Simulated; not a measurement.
# I6Ag2Pb2, r2SCAN: a self-consistent calculation at fixed positions

Program: an electronic-structure code (development build), plane waves with its own PAW datasets. The cell is a known structure type with other elements put in, at an estimated volume. It was generated, and needn't be a real material.

## Input

Lengths are in Å, energies in eV and positions fractional. Keys for the starting density, mixing and convergence are left out.

```yaml
crystal:
  lattice:
    - [4.57493, 0.0, 0.0]
    - [2.287465, -7.361928, 0.0]
    - [0.0, 0.0, -11.728637]
  atoms:
    - { symbol: I, position: [0.9224, 0.1552, 0.75], spin: 0.1 }
    - { symbol: I, position: [0.0776, 0.8448, 0.25], spin: 0.1 }
    - { symbol: Ag, position: [0.2489, 0.5022, 0.75], spin: 0.1 }
    - { symbol: Ag, position: [0.7511, 0.4978, 0.25], spin: 0.1 }
    - { symbol: I, position: [0.6436, 0.7128, 0.9435], spin: 0.1 }
    - { symbol: I, position: [0.3564, 0.2872, 0.4435], spin: 0.1 }
    - { symbol: I, position: [0.3564, 0.2872, 0.0565], spin: 0.1 }
    - { symbol: I, position: [0.6436, 0.7128, 0.5565], spin: 0.1 }
    - { symbol: Pb, position: [0.0, 0.0, 0.0], spin: 0.1 }
    - { symbol: Pb, position: [0.0, 0.0, 0.5], spin: 0.1 }
kpoints:
  mp_grid: { grid: [4, 3, 2], shift: [0.5, 0.5, 0.0] }
magnetization:
  spin_polarized: true
scf:
  occupations: { method: fermi_dirac, width: 0.072 }
hamiltonian:
  pseudopotentials: { kind: paw }
  xc: r2scan
basis:
  ecutwfc: 500
total_charge: -1.0
```

## Result

- Free energy: -84214.2841 eV per cell, -8421.4284 eV per atom (its zero depends on the PAW datasets)
- Energy extrapolated to zero smearing: -84214.2263 eV per cell
- Valence electrons: 169
- k-points at the start of the run: 12
- Spin: collinear, with every site's spin moment under 0.01 μB

Electrons near each atom are the smooth valence density's integral over a sphere (radii in Å: I 1.40, Ag 1.40, Pb 1.40). The spheres may overlap, only waves up to 11 Å⁻¹ are summed, and the values aren't ionic charges.

| Atom | Electrons |
|---|---|
| I 1 | 15.12 |
| I 2 | 15.12 |
| Ag 3 | 17.77 |
| Ag 4 | 17.77 |
| I 5 | 15.11 |
| I 6 | 15.11 |
| I 7 | 15.11 |
| I 8 | 15.11 |
| Pb 9 | 11.87 |
| Pb 10 | 11.87 |

Long-wave Fourier components of the smooth valence density, as its integral over the cell times exp(-iG·r), in electrons:

| h k l | d, Å | Re | Im |
|---|---|---|---|
| 0 1 0 | 7.362 | -7.66 | 0.00 |
| 0 1 1 | 6.235 | 4.02 | 0.00 |
| 0 1 -1 | 6.235 | -4.02 | 0.00 |
| 0 0 2 | 5.864 | 4.17 | 0.00 |
| 0 1 2 | 4.587 | 27.5 | 0.00 |
| 0 1 -2 | 4.587 | 27.5 | 0.00 |
| 1 0 0 | 4.369 | 10.7 | 0.00 |
| 1 1 0 | 4.369 | 10.7 | 0.00 |
| 1 0 1 | 4.094 | 4.53 | 0.00 |
| 1 0 -1 | 4.094 | -4.53 | 0.00 |
| 1 1 1 | 4.094 | -4.53 | 0.00 |
| 1 1 -1 | 4.094 | 4.53 | 0.00 |
| 0 2 0 | 3.681 | -4.61 | 0.00 |
| 0 2 1 | 3.512 | 29.2 | 0.00 |

This state isn't known to be the ground state.
